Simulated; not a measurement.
# Li4Sn2Zn2Ca2Au2Hg2, PBE: a self-consistent calculation at fixed positions

Program: an electronic-structure code (development build), plane waves with its own PAW datasets. The cell is a stack of two films. It was generated, and needn't be a real material.

## Input

Lengths are in Å, energies in eV and positions fractional. Keys for the starting density, mixing and convergence are left out.

```yaml
crystal:
  lattice:
    - [4.704213, -0.007103, 0.004336]
    - [2.358258, -4.10392, 0.000285]
    - [0.014523, 0.007285, 15.883452]
  atoms:
    - { symbol: Li, position: [0.085622, 0.455321, 0.092717] }
    - { symbol: Li, position: [0.398019, 0.805038, 0.338697] }
    - { symbol: Li, position: [0.718964, 0.211659, 0.208555] }
    - { symbol: Li, position: [0.056754, 0.499919, 0.452792] }
    - { symbol: Sn, position: [0.722029, 0.171594, 0.030298] }
    - { symbol: Sn, position: [0.06218, 0.50203, 0.271112] }
    - { symbol: Zn, position: [0.432978, 0.834778, 0.147206] }
    - { symbol: Zn, position: [0.757286, 0.132292, 0.397019] }
    - { symbol: Ca, position: [0.365907, 0.846139, 0.556425] }
    - { symbol: Ca, position: [0.6686, 0.205331, 0.812234] }
    - { symbol: Au, position: [0.673268, 0.219167, 0.615944] }
    - { symbol: Au, position: [0.017207, 0.532181, 0.878708] }
    - { symbol: Hg, position: [0.020555, 0.508768, 0.692489] }
    - { symbol: Hg, position: [0.350737, 0.867246, 0.94204] }
kpoints:
  mp_grid: { grid: [5, 5, 2], shift: [0.0, 0.5, 0.5] }
magnetization:
  spin_polarized: false
scf:
  occupations: { method: fermi_dirac }
  lower_state_search: "off"
hamiltonian:
  pseudopotentials: { kind: paw }
  xc: pbe
basis:
  ecutwfc: 420
```

## Result

- Free energy: -77068.7589 eV per cell, -5504.9114 eV per atom (its zero depends on the PAW datasets)
- Energy extrapolated to zero smearing: -77068.6752 eV per cell
- Valence electrons: 162
- k-points at the start of the run: 25
- Spin: not polarised

Electrons near each atom are the smooth valence density's integral over a sphere (radii in Å: Li 1.40, Sn 1.40, Zn 1.40, Ca 1.40, Au 1.40, Hg 1.40). The spheres may overlap, only waves up to 11 Å⁻¹ are summed, and the values aren't ionic charges.

| Atom | Electrons |
|---|---|
| Li 1 | 2.72 |
| Li 2 | 2.66 |
| Li 3 | 2.73 |
| Li 4 | 2.58 |
| Sn 5 | 12.20 |
| Sn 6 | 12.19 |
| Zn 7 | 11.00 |
| Zn 8 | 10.98 |
| Ca 9 | 8.47 |
| Ca 10 | 8.47 |
| Au 11 | 17.86 |
| Au 12 | 17.86 |
| Hg 13 | 18.58 |
| Hg 14 | 18.62 |

Long-wave Fourier components of the smooth valence density, as its integral over the cell times exp(-iG·r), in electrons:

| h k l | d, Å | Re | Im |
|---|---|---|---|
| 0 0 1 | 15.883 | 13.7 | 22.5 |
| 0 0 2 | 7.942 | 2.41 | -0.59 |
| 0 0 3 | 5.295 | 17.2 | 24.4 |
| 0 1 0 | 4.100 | -7.50 | -8.51 |
| 1 1 0 | 4.086 | -4.46 | 6.55 |
| 1 0 0 | 4.075 | 6.74 | 8.71 |
| 0 1 -1 | 3.971 | -3.39 | 28.2 |
| 0 0 4 | 3.971 | -25.0 | 13.2 |
| 0 1 1 | 3.969 | 10.3 | 1.46 |
| 1 1 1 | 3.958 | -14.8 | -20.7 |
| 1 1 -1 | 3.956 | 0.59 | -7.83 |
| 1 0 1 | 3.949 | -7.64 | -3.37 |
| 1 0 -1 | 3.945 | 0.48 | -22.8 |
| 0 1 -2 | 3.645 | 36.6 | 5.77 |

This state isn't known to be the ground state.
